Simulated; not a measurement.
# COH4, PBE: a self-consistent calculation at fixed positions

Program: an electronic-structure code (development build), plane waves with its own PAW datasets. The system is an isolated atom, molecule or cluster in a periodic box.

## Input

Lengths are in Å, energies in eV and positions fractional. Keys for the starting density, mixing and convergence are left out.

```yaml
crystal:
  lattice:
    - [13.940156, 0.0, 0.0]
    - [0.0, 13.517329, 0.0]
    - [0.0, 0.0, 14.067464]
  atoms:
    - { symbol: C, position: [0.503433269, 0.508138898, 0.474570969] }
    - { symbol: O, position: [0.486701601, 0.547510114, 0.569435896] }
    - { symbol: H, position: [0.480031451, 0.560005758, 0.422787439] }
    - { symbol: H, position: [0.57335147, 0.495750571, 0.474575699] }
    - { symbol: H, position: [0.468486775, 0.439994242, 0.46903138] }
    - { symbol: H, position: [0.42664853, 0.558167438, 0.577212561] }
kpoints:
  mp_grid: { grid: [1, 1, 1], shift: [0.0, 0.0, 0.0] }
magnetization:
  spin_polarized: false
scf:
  occupations: { method: fermi_dirac, width: 0.0362 }
  lower_state_search: "off"
hamiltonian:
  pseudopotentials: { kind: paw }
  xc: pbe
basis:
  ecutwfc: 420
```

## Result

- Free energy: -881.1507 eV per cell, -146.8585 eV per atom (its zero depends on the PAW datasets)
- Energy extrapolated to zero smearing: -881.1507 eV per cell
- Valence electrons: 14
- k-points at the start of the run: 1
- Spin: not polarised

Electrons near each atom are the smooth valence density's integral over a sphere (radii in Å: C 1.06, O 0.95, H 0.66). The spheres may overlap, only waves up to 11 Å⁻¹ are summed, and the values aren't ionic charges.

| Atom | Electrons |
|---|---|
| C 1 | 4.87 |
| O 2 | 6.04 |
| H 3 | 0.92 |
| H 4 | 1.02 |
| H 5 | 0.95 |
| H 6 | 1.40 |

Long-wave Fourier components of the smooth valence density, as its integral over the cell times exp(-iG·r), in electrons:

| h k l | d, Å | Re | Im |
|---|---|---|---|
| 0 0 1 | 14.068 | -12.8 | 1.63 |
| 1 0 0 | 13.940 | -13.5 | -0.63 |
| 0 1 0 | 13.517 | -13.2 | 2.29 |
| 1 0 1 | 9.902 | 12.7 | -1.06 |
| 1 0 -1 | 9.902 | 12.1 | 2.13 |
| 0 1 1 | 9.747 | 11.4 | -3.52 |
| 0 1 -1 | 9.747 | 12.9 | -0.51 |
| 1 1 0 | 9.704 | 13.0 | -1.66 |
| 1 -1 0 | 9.704 | 12.5 | 2.78 |
| 1 1 1 | 7.988 | -11.5 | 3.06 |
| 1 1 -1 | 7.988 | -12.4 | -0.09 |
| 1 -1 1 | 7.988 | -12.6 | -1.05 |
| 1 -1 -1 | 7.988 | -10.5 | -3.80 |
| 0 0 2 | 7.034 | 9.75 | -2.68 |

This state isn't known to be the ground state.
